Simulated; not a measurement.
# P4O8Mg2, r2SCAN: a self-consistent calculation at fixed positions

Program: an electronic-structure code (development build), plane waves with its own PAW datasets. The cell is disordered. It was generated, and needn't be a real material.

## Input

Lengths are in Å, energies in eV and positions fractional. Keys for the starting density, mixing and convergence are left out.

```yaml
crystal:
  lattice:
    - [6.027662, -0.117181, 0.966897]
    - [0.161794, 4.77124, -0.482335]
    - [0.026225, 0.708938, 5.378972]
  atoms:
    - { symbol: P, position: [0.027547, 0.99894, 0.372375] }
    - { symbol: P, position: [0.274814, 0.311367, 0.885255] }
    - { symbol: P, position: [0.417964, 0.787191, 0.931229] }
    - { symbol: P, position: [0.18844, 0.596189, 0.550018] }
    - { symbol: O, position: [0.7777, 0.869838, 0.97191] }
    - { symbol: O, position: [0.505315, 0.641255, 0.335927] }
    - { symbol: O, position: [0.904606, 0.239396, 0.925225] }
    - { symbol: O, position: [0.273549, 0.312333, 0.26672] }
    - { symbol: O, position: [0.609148, 0.173125, 0.890199] }
    - { symbol: O, position: [0.278456, 0.009473, 0.610411] }
    - { symbol: O, position: [0.084111, 0.922457, 0.916386] }
    - { symbol: O, position: [0.67019, 0.510088, 0.056134] }
    - { symbol: Mg, position: [0.61298, 0.115764, 0.333885] }
    - { symbol: Mg, position: [0.755608, 0.567168, 0.620587] }
kpoints:
  mp_grid: { grid: [3, 4, 4], shift: [0.5, 0.5, 0.0] }
magnetization:
  spin_polarized: false
scf:
  occupations: { method: fermi_dirac }
  lower_state_search: "off"
hamiltonian:
  pseudopotentials: { kind: paw }
  xc: r2scan
basis:
  ecutwfc: 500
```

## Result

- Free energy: -11410.2059 eV per cell, -815.0147 eV per atom (its zero depends on the PAW datasets)
- Energy extrapolated to zero smearing: -11410.1240 eV per cell
- Valence electrons: 88
- k-points at the start of the run: 24
- Spin: not polarised

Electrons near each atom are the smooth valence density's integral over a sphere (radii in Å: P 1.39, O 0.95, Mg 1.40). The spheres may overlap, only waves up to 11 Å⁻¹ are summed, and the values aren't ionic charges.

| Atom | Electrons |
|---|---|
| P 1 | 4.27 |
| P 2 | 4.57 |
| P 3 | 4.41 |
| P 4 | 4.57 |
| O 5 | 5.44 |
| O 6 | 5.54 |
| O 7 | 5.43 |
| O 8 | 5.57 |
| O 9 | 5.53 |
| O 10 | 5.60 |
| O 11 | 5.46 |
| O 12 | 5.46 |
| Mg 13 | 8.84 |
| Mg 14 | 8.90 |

Long-wave Fourier components of the smooth valence density, as its integral over the cell times exp(-iG·r), in electrons:

| h k l | d, Å | Re | Im |
|---|---|---|---|
| 1 0 0 | 6.028 | -9.07 | 8.22 |
| 0 0 1 | 5.354 | 6.16 | 1.92 |
| 0 1 0 | 4.796 | 4.42 | -4.43 |
| 1 0 1 | 4.363 | 2.58 | 17.1 |
| 1 -1 0 | 3.765 | 5.92 | -7.21 |
| 1 1 0 | 3.741 | 2.69 | -4.25 |
| 1 0 -1 | 3.719 | 5.74 | -2.42 |
| 0 1 1 | 3.629 | 0.40 | -2.65 |
| 0 1 -1 | 3.518 | 8.68 | -4.77 |
| 1 1 1 | 3.261 | 15.4 | 3.80 |
| 1 -1 1 | 3.195 | 12.5 | 1.88 |
| 2 0 0 | 3.014 | -11.8 | -9.78 |
| 1 -1 -1 | 2.976 | -6.17 | 7.33 |
| 1 1 -1 | 2.903 | -2.13 | 3.10 |

This state isn't known to be the ground state.
